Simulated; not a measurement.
# Si2Cr2, PBE: a self-consistent calculation at fixed positions

Program: an electronic-structure code (development build), plane waves with its own PAW datasets. The cell is a known structure type with other elements put in, at an estimated volume. It was generated, and needn't be a real material.

## Input

Lengths are in Å, energies in eV and positions fractional. Keys for the starting density, mixing and convergence are left out.

```yaml
crystal:
  lattice:
    - [-3.437976, 0.0, 0.0]
    - [0.0, -4.035885, 0.0]
    - [0.0, 2.017942, 4.745902]
  atoms:
    - { symbol: Si, position: [0.75, 0.07, 0.14] }
    - { symbol: Si, position: [0.25, 0.93, 0.86] }
    - { symbol: Cr, position: [0.75, 0.36, 0.72] }
    - { symbol: Cr, position: [0.25, 0.64, 0.28] }
kpoints:
  mp_grid: { grid: [5, 5, 4], shift: [0.5, 0.0, 0.5] }
magnetization:
  spin_polarized: false
scf:
  occupations: { method: fermi_dirac }
  lower_state_search: "off"
hamiltonian:
  pseudopotentials: { kind: paw }
  xc: pbe
basis:
  ecutwfc: 420
```

## Result

- Free energy: -8024.3433 eV per cell, -2006.0858 eV per atom (its zero depends on the PAW datasets)
- Energy extrapolated to zero smearing: -8024.2024 eV per cell
- Valence electrons: 36
- k-points at the start of the run: 30
- Spin: not polarised

Electrons near each atom are the smooth valence density's integral over a sphere (radii in Å: Si 1.40, Cr 1.40). The spheres may overlap, only waves up to 11 Å⁻¹ are summed, and the values aren't ionic charges.

| Atom | Electrons |
|---|---|
| Si 1 | 3.75 |
| Si 2 | 3.75 |
| Cr 3 | 13.00 |
| Cr 4 | 13.00 |

Long-wave Fourier components of the smooth valence density, as the integral over the cell of the density times exp(-iG·r), in electrons:

| h k l | d, Å | Re | Im |
|---|---|---|---|
| 0 0 1 | 4.746 | -1.32 | 0.00 |
| 0 1 0 | 3.714 | -10.3 | 0.00 |
| 0 1 -1 | 3.714 | -10.3 | 0.00 |
| 1 0 1 | 2.784 | -16.1 | 0.00 |
| 1 0 -1 | 2.784 | 16.1 | 0.00 |
| 1 1 0 | 2.523 | 13.1 | 0.00 |
| 1 1 -1 | 2.523 | -13.1 | 0.00 |
| 1 -1 0 | 2.523 | -13.1 | 0.00 |
| 1 -1 1 | 2.523 | 13.1 | 0.00 |
| 0 1 1 | 2.490 | 14.5 | 0.00 |
| 0 1 -2 | 2.490 | 14.5 | 0.00 |
| 0 0 2 | 2.373 | -14.5 | 0.00 |
| 0 2 -1 | 2.018 | 13.4 | 0.00 |
| 1 1 1 | 2.017 | 6.48 | 0.00 |

This state isn't known to be the ground state. Spin polarisation was switched off, and a magnetic state may lie much lower.
